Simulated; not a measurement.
# NiKNa2O2, r2SCAN0: a self-consistent calculation at fixed positions

Program: an electronic-structure code (development build), plane waves with its own PAW datasets. The cell is a known structure type with other elements put in, at an estimated volume. It was generated, and needn't be a real material.

## Input

Lengths are in Å, energies in eV and positions fractional. Keys for the starting density, mixing and convergence are left out.

```yaml
crystal:
  lattice:
    - [0.0, 4.275263, 0.0]
    - [4.275263, 0.0, 0.0]
    - [2.137631, 2.137631, -5.380389]
  atoms:
    - { symbol: Ni, position: [0.0, 0.0, 0.0], spin: 2.0 }
    - { symbol: K, position: [0.581, 0.581, 0.838], spin: 0.0 }
    - { symbol: Na, position: [0.266, 0.766, 0.468], spin: 0.0 }
    - { symbol: Na, position: [0.766, 0.266, 0.468], spin: 0.0 }
    - { symbol: O, position: [0.833, 0.833, 0.334], spin: 0.0 }
    - { symbol: O, position: [0.159, 0.159, 0.682], spin: 0.0 }
kpoints:
  mp_grid: { grid: [3, 3, 2], shift: [0, 0, 0] }
magnetization:
  spin_polarized: true
scf:
  occupations: { method: gaussian, width: 0.0415 }
hamiltonian:
  pseudopotentials: { kind: paw }
  xc: r2scan0
basis:
  ecutwfc: 500
```

## Result

The hybrid ran on the mesh above. Its free energy and density were then corrected to a 5×5×4 mesh, by adding the change that an r2SCAN run showed between the two meshes.

- Free energy: -11500.3152 eV per cell, -1916.7192 eV per atom (its zero depends on the PAW datasets)
- Valence electrons: 57
- k-points at the start of the run: 8
- Spin: collinear
- Total spin moment of the cell: about 1.0 μB

Electrons near each atom are the smooth valence density's integral over a sphere (radii in Å: Ni 1.38, K 1.40, Na 1.40, O 0.95). The spheres may overlap, only waves up to 11 Å⁻¹ are summed, and the values aren't ionic charges. The spin moments are the program's own, from other spheres that don't overlap.

| Atom | Electrons | Spin moment, μB |
|---|---|---|
| Ni 1 | 18.41 | 0.92 |
| K 2 | 7.87 | -0.01 |
| Na 3 | 8.48 | 0.00 |
| Na 4 | 8.48 | 0.00 |
| O 5 | 5.73 | 0.05 |
| O 6 | 5.73 | 0.06 |

Long-wave Fourier components of the smooth valence density, as its integral over the cell times exp(-iG·r), in electrons:

| h k l | d, Å | Re | Im |
|---|---|---|---|
| 0 0 1 | 5.380 | -0.78 | 3.19 |
| 0 1 1 | 3.973 | 15.3 | -3.20 |
| 1 0 1 | 3.973 | 15.3 | -3.20 |
| 0 1 0 | 3.973 | 15.3 | 3.20 |
| 1 0 0 | 3.973 | 15.3 | 3.20 |
| 1 1 1 | 3.023 | 14.4 | 0.00 |
| 1 -1 0 | 3.023 | 14.5 | 0.00 |
| 0 1 2 | 2.748 | 4.19 | -3.99 |
| 0 1 -1 | 2.748 | 4.19 | 3.99 |
| 1 0 2 | 2.748 | 4.19 | -3.99 |
| 1 0 -1 | 2.748 | 4.19 | 3.99 |
| 0 0 2 | 2.690 | 17.9 | 9.60 |
| 1 -1 1 | 2.635 | 23.5 | 6.50 |
| 1 -1 -1 | 2.635 | 23.5 | -6.50 |

This state isn't known to be the ground state.
